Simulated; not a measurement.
# Al6Ni4La2, r2SCAN: a self-consistent calculation at fixed positions

Program: an electronic-structure code (development build), plane waves with its own PAW datasets. The cell is a slab in vacuum. It was generated, and needn't be a real material.

## Input

Lengths are in Å, energies in eV and positions fractional. Keys for the starting density, mixing and convergence are left out.

```yaml
crystal:
  lattice:
    - [6.466002, 0.0, 0.0]
    - [1.723641, -6.289392, 0.0]
    - [0.0, 0.0, 20.88137964]
  atoms:
    - { symbol: Al, position: [0.95456, 0.462448, 0.46867313] }
    - { symbol: Al, position: [0.142961, 0.487235, 0.58991965] }
    - { symbol: Al, position: [0.531897, 0.889634, 0.58823173] }
    - { symbol: Al, position: [0.563, 0.065331, 0.46946772] }
    - { symbol: Ni, position: [0.217311, 0.203231, 0.53379025] }
    - { symbol: Ni, position: [0.81361, 0.798083, 0.41047229] }
    - { symbol: Ni, position: [0.836451, 0.781561, 0.52941619] }
    - { symbol: Ni, position: [0.209283, 0.185226, 0.40706123] }
    - { symbol: Al, position: [0.963746, 0.039186, 0.46754325] }
    - { symbol: Al, position: [0.10297, 0.898653, 0.59222992] }
    - { symbol: La, position: [0.361195, 0.611446, 0.47309771] }
    - { symbol: La, position: [0.716928, 0.316746, 0.59293877] }
kpoints:
  mp_grid: { grid: [3, 3, 1], shift: [0.0, 0.5, 0.0] }
magnetization:
  spin_polarized: false
scf:
  occupations: { method: fermi_dirac, width: 0.018 }
  lower_state_search: "off"
hamiltonian:
  pseudopotentials: { kind: paw }
  xc: r2scan
efield:
  axis: 3
  dipole_correction: true
  amplitude: -0.005
basis:
  ecutwfc: 500
```

## Result

- Free energy: -39149.9308 eV per cell, -3262.4942 eV per atom (its zero depends on the PAW datasets)
- Energy extrapolated to zero smearing: -39149.9211 eV per cell
- Valence electrons: 112
- k-points at the start of the run: 5
- Spin: not polarised

Electrons near each atom are the smooth valence density's integral over a sphere (radii in Å: Al 1.40, Ni 1.38, La 1.40). The spheres may overlap, only waves up to 11 Å⁻¹ are summed, and the values aren't ionic charges.

| Atom | Electrons |
|---|---|
| Al 1 | 2.27 |
| Al 2 | 2.25 |
| Al 3 | 2.03 |
| Al 4 | 2.21 |
| Ni 5 | 17.84 |
| Ni 6 | 17.49 |
| Ni 7 | 17.93 |
| Ni 8 | 17.38 |
| Al 9 | 2.32 |
| Al 10 | 2.06 |
| La 11 | 8.17 |
| La 12 | 8.18 |

Long-wave Fourier components of the smooth valence density, as its integral over the cell times exp(-iG·r), in electrons:

| h k l | d, Å | Re | Im |
|---|---|---|---|
| 0 0 1 | 20.881 | -101 | -5.29 |
| 0 0 2 | 10.441 | 70.9 | 8.40 |
| 0 0 3 | 6.960 | -34.3 | -7.10 |
| 0 1 0 | 6.289 | 13.3 | -0.63 |
| 1 0 0 | 6.236 | 19.0 | -1.74 |
| 0 1 1 | 6.022 | -7.98 | -5.44 |
| 0 1 -1 | 6.022 | -15.3 | 4.80 |
| 1 0 1 | 5.975 | -20.6 | -1.31 |
| 1 0 -1 | 5.975 | -13.6 | 5.55 |
| 0 1 2 | 5.387 | 0.83 | 10.6 |
| 0 1 -2 | 5.387 | 13.5 | -5.12 |
| 1 0 2 | 5.354 | 17.5 | 1.88 |
| 1 0 -2 | 5.354 | 6.60 | -8.05 |
| 0 0 4 | 5.220 | 2.65 | -0.04 |

This state isn't known to be the ground state.
